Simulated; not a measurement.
# YRh3B, PBE: a self-consistent calculation at fixed positions

Program: an electronic-structure code (development build), plane waves with its own PAW datasets. The cell matches entry 1511319 of the Crystallography Open Database, at 0.980 times its volume per atom.

## Input

Lengths are in Å, energies in eV and positions fractional. Keys for the starting density, mixing and convergence are left out.

```yaml
crystal:
  lattice:
    - [4.136332, 0.0, 0.0]
    - [0.0, 4.136332, 0.0]
    - [0.0, 0.0, 4.136332]
  atoms:
    - { symbol: "Y", position: [0.0, 0.0, 0.0] }
    - { symbol: Rh, position: [0.0, 0.5, 0.5] }
    - { symbol: Rh, position: [0.5, 0.0, 0.5] }
    - { symbol: Rh, position: [0.5, 0.5, 0.0] }
    - { symbol: B, position: [0.5, 0.5, 0.5] }
kpoints:
  mp_grid: { grid: [4, 4, 4], shift: [0.0, 0.0, 0.0] }
magnetization:
  spin_polarized: false
scf:
  occupations: { method: fermi_dirac }
  lower_state_search: "off"
hamiltonian:
  pseudopotentials: { kind: paw }
  xc: pbe
basis:
  ecutwfc: 420
```

## Result

- Free energy: -23217.1380 eV per cell, -4643.4276 eV per atom (its zero depends on the PAW datasets)
- Energy extrapolated to zero smearing: -23217.1011 eV per cell
- Valence electrons: 65
- k-points at the start of the run: 10
- Spin: not polarised

Electrons near each atom are the smooth valence density's integral over a sphere (radii in Å: Y 1.40, Rh 1.40, B 1.15). The spheres may overlap, only waves up to 11 Å⁻¹ are summed, and the values aren't ionic charges.

| Atom | Electrons |
|---|---|
| Y 1 | 9.06 |
| Rh 2 | 16.56 |
| Rh 3 | 16.56 |
| Rh 4 | 16.56 |
| B 5 | 3.55 |

Long-wave Fourier components of the smooth valence density, as its integral over the cell times exp(-iG·r), in electrons:

| h k l | d, Å | Re | Im |
|---|---|---|---|
| 0 0 1 | 4.136 | -7.99 | 0.00 |
| 0 1 0 | 4.136 | -7.99 | 0.00 |
| 1 0 0 | 4.136 | -7.99 | 0.00 |
| 0 1 1 | 2.925 | -4.10 | 0.00 |
| 0 1 -1 | 2.925 | -4.10 | 0.00 |
| 1 0 1 | 2.925 | -4.10 | 0.00 |
| 1 0 -1 | 2.925 | -4.10 | 0.00 |
| 1 1 0 | 2.925 | -4.10 | 0.00 |
| 1 -1 0 | 2.925 | -4.10 | 0.00 |
| 1 1 1 | 2.388 | 28.4 | 0.00 |
| 1 1 -1 | 2.388 | 28.4 | 0.00 |
| 1 -1 1 | 2.388 | 28.4 | 0.00 |
| 1 -1 -1 | 2.388 | 28.4 | 0.00 |
| 0 0 2 | 2.068 | 24.5 | 0.00 |

This state isn't known to be the ground state.
